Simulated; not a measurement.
# Lu4Te8O2, r2SCAN: a self-consistent calculation at fixed positions

Program: an electronic-structure code (development build), plane waves with its own PAW datasets. The cell is a known structure type with other elements put in, at an estimated volume. It was generated, and needn't be a real material.

## Input

Lengths are in Å, energies in eV and positions fractional. Keys for the starting density, mixing and convergence are left out.

```yaml
crystal:
  lattice:
    - [0.0, 5.940052, 5.940052]
    - [5.940052, 0.0, 5.940052]
    - [5.940052, 5.940052, 0.0]
  atoms:
    - { symbol: Lu, position: [0.625, 0.625, 0.625] }
    - { symbol: Lu, position: [0.125, 0.625, 0.625] }
    - { symbol: Lu, position: [0.625, 0.625, 0.125] }
    - { symbol: Lu, position: [0.625, 0.125, 0.625] }
    - { symbol: Te, position: [0.374, 0.374, 0.374] }
    - { symbol: Te, position: [0.372, 0.876, 0.876] }
    - { symbol: Te, position: [0.374, 0.374, 0.878] }
    - { symbol: Te, position: [0.876, 0.372, 0.876] }
    - { symbol: Te, position: [0.878, 0.374, 0.374] }
    - { symbol: Te, position: [0.876, 0.876, 0.876] }
    - { symbol: Te, position: [0.374, 0.878, 0.374] }
    - { symbol: Te, position: [0.876, 0.876, 0.372] }
    - { symbol: O, position: [0.0, 0.0, 0.0] }
    - { symbol: O, position: [0.25, 0.25, 0.25] }
kpoints:
  mp_grid: { grid: [3, 3, 3], shift: [0.0, 0.0, 0.0] }
magnetization:
  spin_polarized: false
scf:
  occupations: { method: fermi_dirac }
  lower_state_search: "off"
hamiltonian:
  pseudopotentials: { kind: paw }
  xc: r2scan
basis:
  ecutwfc: 500
```

## Result

- Free energy: -116076.6411 eV per cell, -8291.1886 eV per atom (its zero depends on the PAW datasets)
- Energy extrapolated to zero smearing: -116076.5327 eV per cell
- Valence electrons: 240
- k-points at the start of the run: 4
- Spin: not polarised

Electrons near each atom are the smooth valence density's integral over a sphere (radii in Å: Lu 1.40, Te 1.40, O 0.95). The spheres may overlap, only waves up to 11 Å⁻¹ are summed, and the values aren't ionic charges.

| Atom | Electrons |
|---|---|
| Lu 1 | 22.85 |
| Lu 2 | 22.85 |
| Lu 3 | 22.85 |
| Lu 4 | 22.85 |
| Te 5 | 14.10 |
| Te 6 | 14.10 |
| Te 7 | 14.10 |
| Te 8 | 14.10 |
| Te 9 | 14.10 |
| Te 10 | 14.10 |
| Te 11 | 14.10 |
| Te 12 | 14.10 |
| O 13 | 5.34 |
| O 14 | 5.34 |

Long-wave Fourier components of the smooth valence density, as its integral over the cell times exp(-iG·r), in electrons:

| h k l | d, Å | Re | Im |
|---|---|---|---|
| 1 1 1 | 6.859 | -25.8 | -25.8 |
| 0 1 0 | 6.859 | -25.8 | 25.8 |
| 1 0 0 | 6.859 | -25.8 | 25.8 |
| 0 0 1 | 6.859 | -25.8 | 25.8 |
| 1 1 2 | 4.200 | 10.1 | 0.00 |
| 1 2 1 | 4.200 | 10.1 | 0.00 |
| 1 -1 0 | 4.200 | 10.1 | 0.00 |
| 2 1 1 | 4.200 | 10.1 | 0.00 |
| 0 1 -1 | 4.200 | 10.1 | 0.00 |
| 1 0 -1 | 4.200 | 10.1 | 0.00 |
| 1 2 2 | 3.582 | 31.5 | -31.5 |
| 2 1 2 | 3.582 | 31.5 | -31.5 |
| 0 1 2 | 3.582 | 31.5 | 31.5 |
| 0 2 1 | 3.582 | 31.5 | 31.5 |

This state isn't known to be the ground state.
